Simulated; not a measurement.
# Pt3Te4Cs2, r2SCAN: a self-consistent calculation at fixed positions

Program: an electronic-structure code (development build), plane waves with its own PAW datasets. The cell is a known structure type with other elements put in, then strained and with its atoms displaced. It was generated, and needn't be a real material.

## Input

Lengths are in Å, energies in eV and positions fractional. Keys for the starting density, mixing and convergence are left out.

```yaml
crystal:
  lattice:
    - [-5.996671, 0.04746, 3.582346]
    - [5.992392, -0.01868, 3.575075]
    - [-0.043553, 7.429329, 3.609337]
  atoms:
    - { symbol: Pt, position: [0.996645, 0.986012, 0.008693] }
    - { symbol: Te, position: [0.751973, 0.070553, 0.248456] }
    - { symbol: Te, position: [0.307276, 0.958982, 0.746532] }
    - { symbol: Te, position: [0.938862, 0.289286, 0.758262] }
    - { symbol: Te, position: [0.070599, 0.736477, 0.205109] }
    - { symbol: Pt, position: [0.00446, 0.501833, 0.984681] }
    - { symbol: Pt, position: [0.491084, 0.000131, 0.003634] }
    - { symbol: Cs, position: [0.665947, 0.677742, 0.674536] }
    - { symbol: Cs, position: [0.342343, 0.347455, 0.299886] }
kpoints:
  mp_grid: { grid: [3, 3, 3], shift: [0.5, 0.0, 0.5] }
magnetization:
  spin_polarized: false
scf:
  occupations: { method: fermi_dirac }
  lower_state_search: "off"
hamiltonian:
  pseudopotentials: { kind: paw }
  xc: r2scan
basis:
  ecutwfc: 500
```

## Result

- Free energy: -76967.2127 eV per cell, -8551.9125 eV per atom (its zero depends on the PAW datasets)
- Energy extrapolated to zero smearing: -76967.2106 eV per cell
- Valence electrons: 136
- k-points at the start of the run: 14
- Spin: not polarised

Electrons near each atom are the smooth valence density's integral over a sphere (radii in Å: Pt 1.40, Te 1.40, Cs 1.40). The spheres may overlap, only waves up to 11 Å⁻¹ are summed, and the values aren't ionic charges.

| Atom | Electrons |
|---|---|
| Pt 1 | 17.04 |
| Te 2 | 14.11 |
| Te 3 | 14.10 |
| Te 4 | 14.17 |
| Te 5 | 14.37 |
| Pt 6 | 16.99 |
| Pt 7 | 17.01 |
| Cs 8 | 6.68 |
| Cs 9 | 6.68 |

Long-wave Fourier components of the smooth valence density, as its integral over the cell times exp(-iG·r), in electrons:

| h k l | d, Å | Re | Im |
|---|---|---|---|
| 0 0 1 | 7.414 | 48.6 | 0.44 |
| 1 -1 0 | 5.994 | -31.5 | -0.43 |
| 1 0 1 | 5.705 | 27.8 | -5.43 |
| 0 1 1 | 5.677 | 24.1 | 0.40 |
| 0 1 0 | 5.672 | 29.8 | 0.02 |
| 1 0 0 | 5.654 | 29.0 | -0.64 |
| 1 -1 1 | 4.687 | -19.7 | -9.52 |
| 1 -1 -1 | 4.636 | -21.2 | 1.55 |
| 1 0 2 | 3.877 | 2.99 | -3.04 |
| 0 1 2 | 3.853 | 11.4 | 0.36 |
| 0 1 -1 | 3.848 | 7.06 | 5.84 |
| 1 0 -1 | 3.829 | 12.1 | 0.01 |
| 0 0 2 | 3.707 | -10.0 | -5.97 |
| 1 1 1 | 3.579 | 37.2 | -6.07 |

This state isn't known to be the ground state.
